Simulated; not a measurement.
# HfGaNi2, a composed functional: a self-consistent calculation at fixed positions

Program: an electronic-structure code (development build), plane waves with its own PAW datasets. The cell is a known structure type with other elements put in, then strained and with its atoms displaced. It was generated, and needn't be a real material.

## Input

Lengths are in Å, energies in eV and positions fractional. Keys for the starting density, mixing and convergence are left out.

```yaml
crystal:
  lattice:
    - [-0.114828, 3.138222, 3.194236]
    - [2.963578, 0.052601, 3.026807]
    - [3.125874, 3.133088, -0.109695]
  atoms:
    - { symbol: Hf, position: [0.47085, 0.490979, 0.495433] }
    - { symbol: Ga, position: [0.023754, 0.950291, 0.950936] }
    - { symbol: Ni, position: [0.294145, 0.287038, 0.230786] }
    - { symbol: Ni, position: [0.78326, 0.779969, 0.616089] }
kpoints:
  mp_grid: { grid: [5, 5, 5], shift: [0.0, 0.5, 0.5] }
magnetization:
  spin_polarized: false
scf:
  occupations: { method: fermi_dirac }
  lower_state_search: "off"
hamiltonian:
  pseudopotentials: { kind: paw }
  xc: { exchange: r2scan, correlation: pbesol }
basis:
  ecutwfc: 500
```

## Result

- Free energy: -31240.8578 eV per cell, -7810.2144 eV per atom (its zero depends on the PAW datasets)
- Energy extrapolated to zero smearing: -31240.8236 eV per cell
- Valence electrons: 75
- k-points at the start of the run: 63
- Spin: not polarised

Electrons near each atom are the smooth valence density's integral over a sphere (radii in Å: Hf 1.40, Ga 1.40, Ni 1.38). The spheres may overlap, only waves up to 11 Å⁻¹ are summed, and the values aren't ionic charges.

| Atom | Electrons |
|---|---|
| Hf 1 | 24.15 |
| Ga 2 | 12.19 |
| Ni 3 | 17.90 |
| Ni 4 | 17.81 |

Long-wave Fourier components of the smooth valence density, as the integral over the cell of the density times exp(-iG·r), in electrons:

| h k l | d, Å | Re | Im |
|---|---|---|---|
| 1 0 0 | 3.715 | -10.3 | -4.87 |
| 0 0 1 | 3.708 | -19.3 | -2.35 |
| 1 1 1 | 3.540 | 2.30 | -0.26 |
| 0 1 0 | 3.461 | -10.2 | 2.08 |
| 1 1 0 | 3.156 | 1.56 | 18.2 |
| 1 0 1 | 3.109 | 1.60 | -0.85 |
| 0 1 1 | 3.093 | 0.35 | 0.02 |
| 1 0 -1 | 2.313 | 37.6 | -16.0 |
| 2 1 1 | 2.236 | 39.5 | 3.90 |
| 1 1 2 | 2.211 | 32.3 | 17.0 |
| 0 1 -1 | 2.193 | 37.2 | -13.2 |
| 1 -1 0 | 2.175 | 42.2 | -2.31 |
| 1 2 1 | 2.117 | 36.8 | 5.56 |
| 2 1 0 | 1.953 | -2.56 | -5.97 |

This state isn't known to be the ground state. Spin polarisation was switched off, and a magnetic state may lie much lower.
